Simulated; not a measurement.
# RbLuO2, PBE: a self-consistent calculation at fixed positions

Program: an electronic-structure code (development build), plane waves with its own PAW datasets. The cell is strained, with displaced atoms. It was generated, and needn't be a real material.

## Input

Lengths are in Å, energies in eV and positions fractional. Keys for the starting density, mixing and convergence are left out.

```yaml
crystal:
  lattice:
    - [3.376271, -0.022806, -0.00481]
    - [-1.707887, 2.949433, -0.033245]
    - [0.004136, -2.035968, 6.31314]
  atoms:
    - { symbol: Rb, position: [0.005894, 0.019658, 0.008392] }
    - { symbol: Lu, position: [0.547293, 0.054977, 0.533122] }
    - { symbol: O, position: [0.30368, 0.490179, 0.666834] }
    - { symbol: O, position: [0.693846, 0.515554, 0.318171] }
kpoints:
  mp_grid: { grid: [6, 6, 3], shift: [0.5, 0.0, 0.0] }
magnetization:
  spin_polarized: false
scf:
  occupations: { method: fermi_dirac }
  lower_state_search: "off"
hamiltonian:
  pseudopotentials: { kind: paw }
  xc: pbe
basis:
  ecutwfc: 420
```

## Result

- Free energy: -19139.4097 eV per cell, -4784.8524 eV per atom (its zero depends on the PAW datasets)
- Energy extrapolated to zero smearing: -19139.4097 eV per cell
- Valence electrons: 46
- k-points at the start of the run: 54
- Spin: not polarised

Electrons near each atom are the smooth valence density's integral over a sphere (radii in Å: Rb 1.40, Lu 1.40, O 0.95). The spheres may overlap, only waves up to 11 Å⁻¹ are summed, and the values aren't ionic charges.

| Atom | Electrons |
|---|---|
| Rb 1 | 7.57 |
| Lu 2 | 23.29 |
| O 3 | 5.80 |
| O 4 | 5.65 |

Long-wave Fourier components of the smooth valence density, as its integral over the cell times exp(-iG·r), in electrons:

| h k l | d, Å | Re | Im |
|---|---|---|---|
| 0 0 1 | 6.288 | -20.0 | 3.91 |
| 0 0 2 | 3.144 | 15.1 | -8.13 |
| 0 1 -1 | 2.913 | -9.26 | 1.82 |
| 1 -1 0 | 2.905 | -9.15 | -0.36 |
| 1 0 0 | 2.870 | -15.1 | 4.75 |
| 1 -1 1 | 2.818 | 11.4 | -3.13 |
| 1 0 -1 | 2.792 | 14.3 | -1.18 |
| 0 1 0 | 2.785 | 10.6 | -5.86 |
| 0 1 -2 | 2.521 | 23.7 | 0.42 |
| 1 -1 -1 | 2.487 | 22.8 | 4.16 |
| 1 0 1 | 2.460 | 24.1 | -7.18 |
| 1 -1 2 | 2.332 | -7.15 | 5.64 |
| 1 0 -2 | 2.321 | -4.68 | -2.16 |
| 0 1 1 | 2.291 | -5.79 | 7.19 |

This state isn't known to be the ground state.
